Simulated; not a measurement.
# CZr, r2SCAN0: a self-consistent calculation at fixed positions

Program: an electronic-structure code (development build), plane waves with its own PAW datasets. The cell matches entry 1011322 of the Crystallography Open Database, at 0.983 times its volume per atom.

## Input

Lengths are in Å, energies in eV and positions fractional. Keys for the starting density, mixing and convergence are left out.

```yaml
crystal:
  lattice:
    - [0.0, 2.366565, 2.366565]
    - [2.366565, 0.0, 2.366565]
    - [2.366565, 2.366565, 0.0]
  atoms:
    - { symbol: C, position: [0.0, 0.0, 0.0] }
    - { symbol: Zr, position: [0.5, 0.5, 0.5] }
kpoints:
  mp_grid: { grid: [4, 4, 4], shift: [0, 0, 0] }
magnetization:
  spin_polarized: false
scf:
  occupations: { method: fermi_dirac }
hamiltonian:
  pseudopotentials: { kind: paw }
  xc: r2scan0
basis:
  ecutwfc: 500
```

## Result

The hybrid ran on the mesh above. Its free energy and density were then corrected to a 7×7×7 mesh, by adding the change that an r2SCAN run showed between the two meshes.

- Free energy: -4447.8915 eV per cell, -2223.9458 eV per atom (its zero depends on the PAW datasets)
- Valence electrons: 16
- k-points at the start of the run: 8
- Spin: not polarised

Electrons near each atom are the smooth valence density's integral over a sphere (radii in Å: C 1.06, Zr 1.40). The spheres may overlap, only waves up to 11 Å⁻¹ are summed, and the values aren't ionic charges.

| Atom | Electrons |
|---|---|
| C 1 | 3.88 |
| Zr 2 | 10.11 |

Long-wave Fourier components of the smooth valence density, as its integral over the cell times exp(-iG·r), in electrons:

| h k l | d, Å | Re | Im |
|---|---|---|---|
| 0 1 0 | 2.733 | -3.00 | 0.00 |
| 1 0 0 | 2.733 | -3.00 | 0.00 |
| 1 1 1 | 2.733 | -3.00 | 0.00 |
| 0 0 1 | 2.733 | -3.00 | 0.00 |
| 0 1 1 | 2.367 | 6.02 | 0.00 |
| 1 0 1 | 2.367 | 6.02 | 0.00 |
| 1 1 0 | 2.367 | 6.02 | 0.00 |
| 1 -1 0 | 1.673 | 2.68 | 0.00 |
| 0 1 -1 | 1.673 | 2.68 | 0.00 |
| 1 0 -1 | 1.673 | 2.68 | 0.00 |
| 1 2 1 | 1.673 | 2.68 | 0.00 |
| 2 1 1 | 1.673 | 2.68 | 0.00 |
| 1 1 2 | 1.673 | 2.68 | 0.00 |
| 0 2 1 | 1.427 | -0.91 | 0.00 |

This state isn't known to be the ground state.
